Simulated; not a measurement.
# Ir3ScBBi2PrBrO4, PBE: a self-consistent calculation at fixed positions

Program: an electronic-structure code (development build), plane waves with its own PAW datasets. The cell is a stack of two films. It was generated, and needn't be a real material.

## Input

Lengths are in Å, energies in eV and positions fractional. Keys for the starting density, mixing and convergence are left out.

```yaml
crystal:
  lattice:
    - [3.878423, -0.150818, 0.085446]
    - [0.150818, -3.692421, 0.020945]
    - [0.298634, -0.073204, 14.315859]
  atoms:
    - { symbol: Ir, position: [0.334543, 0.109241, 0.089432] }
    - { symbol: Ir, position: [0.258441, 0.652729, 0.221413] }
    - { symbol: Ir, position: [0.745813, 0.130641, 0.211076] }
    - { symbol: Sc, position: [0.818813, 0.641426, 0.071981] }
    - { symbol: B, position: [0.301962, 0.111074, 0.214104] }
    - { symbol: Bi, position: [0.305492, 0.685373, 0.547459] }
    - { symbol: Bi, position: [0.315646, 0.72938, 0.899166] }
    - { symbol: Pr, position: [0.828149, 0.171832, 0.7214] }
    - { symbol: Br, position: [0.778367, 0.23519, 0.39909] }
    - { symbol: O, position: [0.833052, 0.732379, 0.6297] }
    - { symbol: O, position: [0.332553, 0.188601, 0.623228] }
    - { symbol: O, position: [0.801988, 0.698716, 0.828951] }
    - { symbol: O, position: [0.303182, 0.241632, 0.829695] }
kpoints:
  mp_grid: { grid: [5, 5, 2], shift: [0.5, 0.5, 0.0] }
magnetization:
  spin_polarized: false
scf:
  occupations: { method: fermi_dirac }
  lower_state_search: "off"
hamiltonian:
  pseudopotentials: { kind: paw }
  xc: pbe
basis:
  ecutwfc: 420
```

## Result

- Free energy: -74874.8953 eV per cell, -5759.6073 eV per atom (its zero depends on the PAW datasets)
- Energy extrapolated to zero smearing: -74874.6216 eV per cell
- Valence electrons: 139
- k-points at the start of the run: 26
- Spin: not polarised

Electrons near each atom are the smooth valence density's integral over a sphere (radii in Å: Ir 1.40, Sc 1.40, B 1.15, Bi 1.40, Pr 1.40, Br 1.40, O 0.95). The spheres may overlap, only waves up to 11 Å⁻¹ are summed, and the values aren't ionic charges.

| Atom | Electrons |
|---|---|
| Ir 1 | 16.75 |
| Ir 2 | 16.84 |
| Ir 3 | 16.86 |
| Sc 4 | 10.02 |
| B 5 | 5.66 |
| Bi 6 | 12.84 |
| Bi 7 | 13.06 |
| Pr 8 | 10.64 |
| Br 9 | 6.05 |
| O 10 | 5.78 |
| O 11 | 5.77 |
| O 12 | 5.73 |
| O 13 | 5.77 |

Long-wave Fourier components of the smooth valence density, as its integral over the cell times exp(-iG·r), in electrons:

| h k l | d, Å | Re | Im |
|---|---|---|---|
| 0 0 1 | 14.305 | 18.8 | -8.82 |
| 0 0 2 | 7.153 | -17.8 | -30.0 |
| 0 0 3 | 4.769 | -24.6 | 14.9 |
| 1 0 0 | 3.866 | -7.63 | -12.8 |
| 1 0 1 | 3.773 | -4.61 | -1.74 |
| 1 0 -1 | 3.693 | -2.95 | -8.15 |
| 0 1 0 | 3.684 | 6.08 | 5.93 |
| 0 0 4 | 3.576 | -8.71 | -2.59 |
| 0 1 1 | 3.574 | -0.85 | -2.75 |
| 0 1 -1 | 3.560 | 9.93 | 5.55 |
| 1 0 2 | 3.463 | -7.13 | -11.5 |
| 1 0 -2 | 3.343 | -4.70 | -13.3 |
| 0 1 2 | 3.286 | -10.9 | 4.71 |
| 0 1 -2 | 3.264 | -0.90 | 21.0 |

This state isn't known to be the ground state.
